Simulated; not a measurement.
# Pt2Si2NdMn2As2Li2, r2SCAN: a self-consistent calculation at fixed positions

Program: an electronic-structure code (development build), plane waves with its own PAW datasets. The cell is a stack of two films. It was generated, and needn't be a real material.

## Input

Lengths are in Å, energies in eV and positions fractional. Keys for the starting density, mixing and convergence are left out.

```yaml
crystal:
  lattice:
    - [4.101621, 0.120842, -0.044267]
    - [-0.120842, -4.222079, -0.02175]
    - [-0.122495, 0.060186, 11.263374]
  atoms:
    - { symbol: Pt, position: [0.293838, 0.251006, 0.256784] }
    - { symbol: Pt, position: [0.77066, 0.760933, 0.263249] }
    - { symbol: Si, position: [0.257868, 0.767289, 0.153265] }
    - { symbol: Si, position: [0.779511, 0.243169, 0.357775] }
    - { symbol: Nd, position: [0.753788, 0.27042, 0.052173] }
    - { symbol: Mn, position: [0.381886, 0.185649, 0.766277] }
    - { symbol: Mn, position: [0.888859, 0.681239, 0.767551] }
    - { symbol: As, position: [0.907535, 0.187633, 0.639955] }
    - { symbol: As, position: [0.388297, 0.701303, 0.900648] }
    - { symbol: Li, position: [0.415697, 0.196382, 0.501668] }
    - { symbol: Li, position: [0.915016, 0.701208, 0.504321] }
kpoints:
  mp_grid: { grid: [5, 4, 2], shift: [0.5, 0.0, 0.5] }
magnetization:
  spin_polarized: false
scf:
  occupations: { method: fermi_dirac, width: 0.0392 }
  lower_state_search: standard
hamiltonian:
  pseudopotentials: { kind: paw }
  xc: r2scan
basis:
  ecutwfc: 500
```

## Result

- Free energy: -51643.7643 eV per cell, -4694.8877 eV per atom (its zero depends on the PAW datasets)
- Energy extrapolated to zero smearing: -51643.6918 eV per cell
- Valence electrons: 124
- k-points at the start of the run: 20
- Spin: not polarised

Electrons near each atom are the smooth valence density's integral over a sphere (radii in Å: Pt 1.40, Si 1.40, Nd 1.40, Mn 1.40, As 1.40, Li 1.40). The spheres may overlap, only waves up to 11 Å⁻¹ are summed, and the values aren't ionic charges.

| Atom | Electrons |
|---|---|
| Pt 1 | 17.43 |
| Pt 2 | 17.40 |
| Si 3 | 3.86 |
| Si 4 | 4.07 |
| Nd 5 | 11.54 |
| Mn 6 | 14.37 |
| Mn 7 | 14.34 |
| As 8 | 14.28 |
| As 9 | 14.18 |
| Li 10 | 2.96 |
| Li 11 | 2.78 |

Long-wave Fourier components of the smooth valence density, as its integral over the cell times exp(-iG·r), in electrons:

| h k l | d, Å | Re | Im |
|---|---|---|---|
| 0 0 1 | 11.261 | 9.94 | 4.09 |
| 0 0 2 | 5.630 | -43.1 | 2.36 |
| 0 1 0 | 4.216 | 0.72 | -8.94 |
| 1 0 0 | 4.096 | -0.27 | 7.86 |
| 0 1 -1 | 3.964 | -6.09 | 9.38 |
| 0 1 1 | 3.934 | -7.77 | 10.1 |
| 1 0 -1 | 3.877 | -16.2 | -9.19 |
| 1 0 1 | 3.822 | -10.4 | -0.59 |
| 0 0 3 | 3.754 | 4.44 | 11.4 |
| 0 1 -2 | 3.394 | 19.4 | 5.99 |
| 0 1 2 | 3.357 | -25.5 | -7.29 |
| 1 0 -2 | 3.348 | -16.0 | 19.4 |
| 1 0 2 | 3.278 | 10.4 | -13.2 |
| 1 -1 0 | 3.027 | 14.0 | -8.46 |

This state isn't known to be the ground state.
